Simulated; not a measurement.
# NiI2, PBE0: a self-consistent calculation at fixed positions

Program: an electronic-structure code (development build), plane waves with its own PAW datasets. The cell is a known structure type with other elements put in, at an estimated volume. It was generated, and needn't be a real material.

## Input

Lengths are in Å, energies in eV and positions fractional. Keys for the starting density, mixing and convergence are left out.

```yaml
crystal:
  lattice:
    - [4.0444994, 0.0, 0.0]
    - [-2.0222497, 3.50264417, 0.0]
    - [0.0, 0.0, 6.72129358]
  atoms:
    - { symbol: Ni, position: [0.0, 0.0, 0.0], spin: 2.0 }
    - { symbol: I, position: [0.33333, 0.66667, 0.25], spin: 0.0 }
    - { symbol: I, position: [0.66667, 0.33333, 0.75], spin: 0.0 }
kpoints:
  mp_grid: { grid: [3, 3, 2], shift: [0, 0, 0] }
magnetization:
  spin_polarized: true
scf:
  occupations: { method: fermi_dirac, width: 0.0207 }
hamiltonian:
  pseudopotentials: { kind: paw }
  xc: pbe0
basis:
  ecutwfc: 420
```

## Result

The hybrid ran on the mesh above. Its free energy and density were then corrected to a 5×5×3 mesh, by adding the change that a PBE run showed between the two meshes.

- Free energy: -20872.6888 eV per cell, -6957.5629 eV per atom (its zero depends on the PAW datasets)
- Valence electrons: 52
- k-points at the start of the run: 6
- Spin: collinear
- Total spin moment of the cell: about 2.0 μB

Electrons near each atom are the smooth valence density's integral over a sphere (radii in Å: Ni 1.38, I 1.40). The spheres may overlap, only waves up to 11 Å⁻¹ are summed, and the values aren't ionic charges. The spin moments are the program's own, from other spheres that don't overlap.

| Atom | Electrons | Spin moment, μB |
|---|---|---|
| Ni 1 | 16.85 | 1.59 |
| I 2 | 15.06 | 0.16 |
| I 3 | 15.06 | 0.16 |

Long-wave Fourier components of the smooth valence density, as the integral over the cell of the density times exp(-iG·r), in electrons:

| h k l | d, Å | Re | Im |
|---|---|---|---|
| 0 0 1 | 6.721 | 16.7 | 0.00 |
| 0 1 0 | 3.503 | 2.92 | 0.00 |
| 1 0 0 | 3.503 | 2.92 | 0.00 |
| 1 -1 0 | 3.503 | 2.92 | 0.00 |
| 0 0 2 | 3.361 | -8.02 | 0.00 |
| 0 1 1 | 3.106 | 31.6 | 0.00 |
| 0 1 -1 | 3.106 | -4.41 | 0.00 |
| 1 0 1 | 3.106 | -4.41 | 0.00 |
| 1 0 -1 | 3.106 | 31.6 | 0.00 |
| 1 -1 1 | 3.106 | 31.6 | 0.00 |
| 1 -1 -1 | 3.106 | -4.41 | 0.00 |
| 0 1 2 | 2.425 | 20.1 | 0.00 |
| 0 1 -2 | 2.425 | 20.1 | 0.00 |
| 1 0 2 | 2.425 | 20.1 | 0.00 |

This state isn't known to be the ground state. The atoms' spin moments are those before the correction to the finer mesh.
